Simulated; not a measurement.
# Se4Y2, PBE: a self-consistent calculation at fixed positions

Program: an electronic-structure code (development build), plane waves with its own PAW datasets. The cell is a known structure type with other elements put in, then strained and with its atoms displaced. It was generated, and needn't be a real material.

## Input

Lengths are in Å, energies in eV and positions fractional. Keys for the starting density, mixing and convergence are left out.

```yaml
crystal:
  lattice:
    - [4.097373, -0.044174, -0.020779]
    - [-0.044174, 4.258304, 0.01183]
    - [-0.04185, 0.023827, 8.850551]
  atoms:
    - { symbol: Se, position: [0.07855, 0.994103, 0.017039] }
    - { symbol: Se, position: [0.544501, 0.502984, 0.991494] }
    - { symbol: Se, position: [0.567699, 0.003565, 0.620556] }
    - { symbol: Se, position: [0.981866, 0.564883, 0.321473] }
    - { symbol: "Y", position: [0.581807, 0.0321, 0.255687] }
    - { symbol: "Y", position: [0.974741, 0.462529, 0.733426] }
kpoints:
  mp_grid: { grid: [5, 4, 2], shift: [0.0, 0.5, 0.0] }
magnetization:
  spin_polarized: false
scf:
  occupations: { method: fermi_dirac }
  lower_state_search: "off"
hamiltonian:
  pseudopotentials: { kind: paw }
  xc: pbe
basis:
  ecutwfc: 420
```

## Result

- Free energy: -29581.9110 eV per cell, -4930.3185 eV per atom (its zero depends on the PAW datasets)
- Energy extrapolated to zero smearing: -29581.8922 eV per cell
- Valence electrons: 86
- k-points at the start of the run: 20
- Spin: not polarised

Electrons near each atom are the smooth valence density's integral over a sphere (radii in Å: Se 1.40, Y 1.40). The spheres may overlap, only waves up to 11 Å⁻¹ are summed, and the values aren't ionic charges.

| Atom | Electrons |
|---|---|
| Se 1 | 14.91 |
| Se 2 | 14.91 |
| Se 3 | 15.03 |
| Se 4 | 15.10 |
| Y 5 | 8.81 |
| Y 6 | 8.69 |

Long-wave Fourier components of the smooth valence density, as its integral over the cell times exp(-iG·r), in electrons:

| h k l | d, Å | Re | Im |
|---|---|---|---|
| 0 0 1 | 8.850 | 11.2 | -4.14 |
| 0 0 2 | 4.425 | 3.94 | -5.22 |
| 0 1 0 | 4.258 | 1.15 | 2.50 |
| 1 0 0 | 4.097 | 0.83 | 8.91 |
| 0 1 1 | 3.845 | 1.24 | 3.13 |
| 0 1 -1 | 3.829 | -8.68 | -5.33 |
| 1 0 -1 | 3.731 | 2.22 | 1.80 |
| 1 0 1 | 3.704 | 0.46 | -15.7 |
| 0 1 2 | 3.076 | 2.73 | -21.1 |
| 0 1 -2 | 3.060 | 10.5 | 21.3 |
| 1 0 -2 | 3.021 | -11.0 | -20.0 |
| 1 0 2 | 2.992 | -6.70 | 7.94 |
| 1 -1 0 | 2.984 | -9.67 | -7.47 |
| 0 0 3 | 2.950 | 40.2 | 9.18 |

This state isn't known to be the ground state.
